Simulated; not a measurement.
# Cs2Ni2Cl6, HSE06: a self-consistent calculation at fixed positions

Program: an electronic-structure code (development build), plane waves with its own PAW datasets. The cell is strained, with displaced atoms. It was generated, and needn't be a real material.

## Input

Lengths are in Å, energies in eV and positions fractional. Keys for the starting density, mixing and convergence are left out.

```yaml
crystal:
  lattice:
    - [7.055634, 0.065709, 0.1438]
    - [-3.470911, 6.168707, -0.031745]
    - [0.119195, 0.038433, 6.08486]
  atoms:
    - { symbol: Cs, position: [0.3375, 0.662617, 0.747225] }
    - { symbol: Cs, position: [0.683198, 0.342463, 0.274241] }
    - { symbol: Ni, position: [0.993896, 0.001167, 0.987879] }
    - { symbol: Ni, position: [0.018772, 0.986755, 0.486831] }
    - { symbol: Cl, position: [0.158433, 0.303821, 0.249174] }
    - { symbol: Cl, position: [0.844082, 0.136903, 0.744229] }
    - { symbol: Cl, position: [0.696655, 0.847246, 0.255515] }
    - { symbol: Cl, position: [0.84199, 0.672847, 0.76079] }
    - { symbol: Cl, position: [0.15806, 0.855838, 0.250489] }
    - { symbol: Cl, position: [0.298529, 0.148088, 0.746467] }
kpoints:
  mp_grid: { grid: [2, 2, 2], shift: [0, 0, 0] }
magnetization:
  spin_polarized: false
scf:
  occupations: { method: methfessel_paxton, width: 0.0499 }
hamiltonian:
  pseudopotentials: { kind: paw }
  xc: hse06
basis:
  ecutwfc: 420
```

## Result

The hybrid ran on the mesh above. Its free energy and density were then corrected to a 3×3×3 mesh, by adding the change that a PBE run showed between the two meshes.

- Free energy: -29519.4483 eV per cell, -2951.9448 eV per atom (its zero depends on the PAW datasets)
- Valence electrons: 96
- k-points at the start of the run: 8
- Spin: not polarised

Electrons near each atom are the smooth valence density's integral over a sphere (radii in Å: Cs 1.40, Ni 1.38, Cl 1.28). The spheres may overlap, only waves up to 11 Å⁻¹ are summed, and the values aren't ionic charges.

| Atom | Electrons |
|---|---|
| Cs 1 | 6.69 |
| Cs 2 | 6.70 |
| Ni 3 | 17.35 |
| Ni 4 | 17.45 |
| Cl 5 | 6.26 |
| Cl 6 | 6.25 |
| Cl 7 | 6.23 |
| Cl 8 | 6.25 |
| Cl 9 | 6.30 |
| Cl 10 | 6.26 |

Long-wave Fourier components of the smooth valence density, as its integral over the cell times exp(-iG·r), in electrons:

| h k l | d, Å | Re | Im |
|---|---|---|---|
| 0 1 0 | 6.200 | 35.7 | 1.29 |
| 1 0 0 | 6.178 | 36.2 | -0.97 |
| 1 -1 0 | 6.082 | 36.2 | -2.59 |
| 0 0 1 | 6.081 | -1.25 | -0.03 |
| 1 0 1 | 4.425 | 2.05 | 1.36 |
| 0 1 1 | 4.368 | -1.76 | -0.85 |
| 1 -1 1 | 4.362 | -1.19 | 3.81 |
| 0 1 -1 | 4.315 | 1.82 | -0.09 |
| 1 0 -1 | 4.247 | -0.67 | 2.31 |
| 1 -1 -1 | 4.241 | 2.78 | 3.88 |
| 1 1 0 | 3.595 | 28.6 | -1.46 |
| 1 -2 0 | 3.538 | 28.3 | -2.01 |
| 2 -1 0 | 3.525 | 28.1 | -4.73 |
| 1 1 1 | 3.137 | -1.09 | 0.92 |

This state isn't known to be the ground state.
